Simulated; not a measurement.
# N2In2Br2, r2SCAN: a self-consistent calculation at fixed positions

Program: an electronic-structure code (development build), plane waves with its own PAW datasets. The cell is a known structure type with other elements put in, then strained and with its atoms displaced. It was generated, and needn't be a real material.

## Input

Lengths are in Å, energies in eV and positions fractional. Keys for the starting density, mixing and convergence are left out.

```yaml
crystal:
  lattice:
    - [3.955188, 0.093376, -0.054493]
    - [0.093376, 3.944995, 0.022369]
    - [-0.109843, 0.04509, 7.783869]
  atoms:
    - { symbol: "N", position: [0.984665, 0.019317, 0.974286] }
    - { symbol: "N", position: [0.461902, 0.508878, 0.015423] }
    - { symbol: In, position: [0.997277, 0.517542, 0.148929] }
    - { symbol: In, position: [0.507899, 0.938681, 0.849764] }
    - { symbol: Br, position: [0.02591, 0.531227, 0.667457] }
    - { symbol: Br, position: [0.476165, 0.054827, 0.355323] }
kpoints:
  mp_grid: { grid: [5, 5, 3], shift: [0.0, 0.0, 0.0] }
magnetization:
  spin_polarized: false
scf:
  occupations: { method: tetrahedron }
  lower_state_search: "off"
hamiltonian:
  pseudopotentials: { kind: paw }
  xc: r2scan
basis:
  ecutwfc: 500
```

## Result

- Free energy: -17576.4142 eV per cell, -2929.4024 eV per atom (its zero depends on the PAW datasets)
- Valence electrons: 50
- k-points at the start of the run: 38
- Spin: not polarised

Electrons near each atom are the smooth valence density's integral over a sphere (radii in Å: N 1.02, In 1.40, Br 1.40). The spheres may overlap, only waves up to 11 Å⁻¹ are summed, and the values aren't ionic charges.

| Atom | Electrons |
|---|---|
| N 1 | 4.61 |
| N 2 | 4.65 |
| In 3 | 11.29 |
| In 4 | 11.40 |
| Br 5 | 6.06 |
| Br 6 | 6.03 |

Long-wave Fourier components of the smooth valence density, as its integral over the cell times exp(-iG·r), in electrons:

| h k l | d, Å | Re | Im |
|---|---|---|---|
| 0 0 1 | 7.781 | 16.3 | 0.84 |
| 1 0 0 | 3.951 | 0.07 | -1.30 |
| 0 1 0 | 3.942 | -0.79 | 3.55 |
| 0 0 2 | 3.891 | -0.75 | 0.91 |
| 1 0 -1 | 3.564 | 0.83 | 6.93 |
| 0 1 1 | 3.534 | -4.20 | 10.7 |
| 0 1 -1 | 3.499 | 2.58 | -5.49 |
| 1 0 1 | 3.483 | 0.26 | -6.02 |
| 1 1 0 | 2.859 | -12.4 | 0.21 |
| 1 0 -2 | 2.812 | -0.15 | 16.2 |
| 0 1 2 | 2.786 | 0.19 | 17.6 |
| 0 1 -2 | 2.752 | 0.94 | -19.8 |
| 1 0 2 | 2.734 | -0.97 | -16.2 |
| 1 -1 0 | 2.726 | -11.3 | 2.47 |

This state isn't known to be the ground state.
